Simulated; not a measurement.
# Zr2Br2, a composed functional: a self-consistent calculation at fixed positions

Program: an electronic-structure code (development build), plane waves with its own PAW datasets. The cell matches entry 4343762 of the Crystallography Open Database, at 0.977 times its volume per atom.

## Input

Lengths are in Å, energies in eV and positions fractional. Keys for the starting density, mixing and convergence are left out.

```yaml
crystal:
  lattice:
    - [3.475664, 0.0, 0.0]
    - [-1.737832, 3.01002, 0.0]
    - [-1.737832, 1.00334, 9.283717]
  atoms:
    - { symbol: Zr, position: [0.2092, 0.7908, 0.6276] }
    - { symbol: Zr, position: [0.7908, 0.2092, 0.3724] }
    - { symbol: Br, position: [0.3917, 0.6083, 0.1751] }
    - { symbol: Br, position: [0.6083, 0.3917, 0.8249] }
kpoints:
  mp_grid: { grid: [6, 6, 2], shift: [0.5, 0.5, 0.0] }
magnetization:
  spin_polarized: false
scf:
  occupations: { method: fermi_dirac }
  lower_state_search: "off"
hamiltonian:
  pseudopotentials: { kind: paw }
  xc:
    exchange: { pbe: { weight: 1.0, kappa: 0.521, mu: 0.2449 } }
    correlation: { pbe: { weight: 1.0, beta: 0.0786 } }
basis:
  ecutwfc: 420
```

## Result

- Free energy: -13952.1054 eV per cell, -3488.0263 eV per atom (its zero depends on the PAW datasets)
- Energy extrapolated to zero smearing: -13952.0879 eV per cell
- Valence electrons: 38
- k-points at the start of the run: 24
- Spin: not polarised

Electrons near each atom are the smooth valence density's integral over a sphere (radii in Å: Zr 1.40, Br 1.40). The spheres may overlap, only waves up to 11 Å⁻¹ are summed, and the values aren't ionic charges.

| Atom | Electrons |
|---|---|
| Zr 1 | 10.01 |
| Zr 2 | 10.01 |
| Br 3 | 6.20 |
| Br 4 | 6.20 |

Long-wave Fourier components of the smooth valence density, as its integral over the cell times exp(-iG·r), in electrons:

| h k l | d, Å | Re | Im |
|---|---|---|---|
| 0 0 1 | 9.284 | -9.57 | 0.00 |
| 0 0 2 | 4.642 | -5.99 | 0.00 |
| 0 0 3 | 3.095 | 3.00 | 0.00 |
| 0 1 0 | 2.993 | -1.37 | 0.00 |
| 1 0 0 | 2.993 | -1.37 | 0.00 |
| 1 -1 -1 | 2.993 | -1.38 | 0.00 |
| 0 1 1 | 2.942 | -8.85 | 0.00 |
| 1 0 -1 | 2.942 | -8.85 | 0.00 |
| 1 -1 0 | 2.942 | -8.85 | 0.00 |
| 0 1 -1 | 2.763 | 1.03 | 0.00 |
| 1 0 1 | 2.763 | 1.03 | 0.00 |
| 1 -1 -2 | 2.763 | 1.03 | 0.00 |
| 1 -1 1 | 2.648 | 13.7 | 0.00 |
| 0 1 2 | 2.648 | 13.7 | 0.00 |

This state isn't known to be the ground state.
